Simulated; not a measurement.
# Sr2Ir2O6, a composed functional: a self-consistent calculation at fixed positions

Program: an electronic-structure code (development build), plane waves with its own PAW datasets. The cell is a known structure type with other elements put in, at an estimated volume. It was generated, and needn't be a real material.

## Input

Lengths are in Å, energies in eV and positions fractional. Keys for the starting density, mixing and convergence are left out.

```yaml
crystal:
  lattice:
    - [3.197981, 0.0, 0.0]
    - [1.59899, -5.038723, 0.0]
    - [0.0, 0.0, -7.442246]
  atoms:
    - { symbol: Sr, position: [0.25035, 0.4993, 0.75] }
    - { symbol: Sr, position: [0.74965, 0.5007, 0.25] }
    - { symbol: Ir, position: [0.0, 0.0, 0.0] }
    - { symbol: Ir, position: [0.0, 0.0, 0.5] }
    - { symbol: O, position: [0.92505, 0.1499, 0.75] }
    - { symbol: O, position: [0.07495, 0.8501, 0.25] }
    - { symbol: O, position: [0.62719, 0.74562, 0.94964] }
    - { symbol: O, position: [0.37281, 0.25438, 0.44964] }
    - { symbol: O, position: [0.37281, 0.25438, 0.05036] }
    - { symbol: O, position: [0.62719, 0.74562, 0.55036] }
kpoints:
  mp_grid: { grid: [6, 4, 3], shift: [0.5, 0.0, 0.5] }
magnetization:
  spin_polarized: false
scf:
  occupations: { method: fermi_dirac }
  lower_state_search: "off"
hamiltonian:
  pseudopotentials: { kind: paw }
  xc: { exchange: slater, correlation: lyp }
basis:
  ecutwfc: 420
```

## Result

- Free energy: -33212.3808 eV per cell, -3321.2381 eV per atom (its zero depends on the PAW datasets)
- Energy extrapolated to zero smearing: -33212.2819 eV per cell
- Valence electrons: 90
- k-points at the start of the run: 24
- Spin: not polarised

Electrons near each atom are the smooth valence density's integral over a sphere (radii in Å: Sr 1.40, Ir 1.40, O 0.95). The spheres may overlap, only waves up to 11 Å⁻¹ are summed, and the values aren't ionic charges.

| Atom | Electrons |
|---|---|
| Sr 1 | 8.28 |
| Sr 2 | 8.28 |
| Ir 3 | 16.25 |
| Ir 4 | 16.25 |
| O 5 | 5.68 |
| O 6 | 5.68 |
| O 7 | 5.62 |
| O 8 | 5.62 |
| O 9 | 5.62 |
| O 10 | 5.62 |

Long-wave Fourier components of the smooth valence density, as its integral over the cell times exp(-iG·r), in electrons:

| h k l | d, Å | Re | Im |
|---|---|---|---|
| 0 1 0 | 5.039 | 18.5 | 0.00 |
| 0 1 1 | 4.172 | 1.92 | 0.00 |
| 0 1 -1 | 4.172 | -1.92 | 0.00 |
| 0 0 2 | 3.721 | 17.5 | 0.00 |
| 1 1 0 | 3.048 | 15.3 | 0.00 |
| 1 0 0 | 3.048 | 15.3 | 0.00 |
| 0 1 2 | 2.993 | 23.1 | 0.00 |
| 0 1 -2 | 2.993 | 23.1 | 0.00 |
| 1 1 1 | 2.821 | -0.99 | 0.00 |
| 1 1 -1 | 2.821 | 0.99 | 0.00 |
| 1 0 1 | 2.821 | 0.99 | 0.00 |
| 1 0 -1 | 2.821 | -0.99 | 0.00 |
| 0 2 0 | 2.519 | 5.43 | 0.00 |
| 0 2 1 | 2.386 | 7.07 | 0.00 |

This state isn't known to be the ground state.
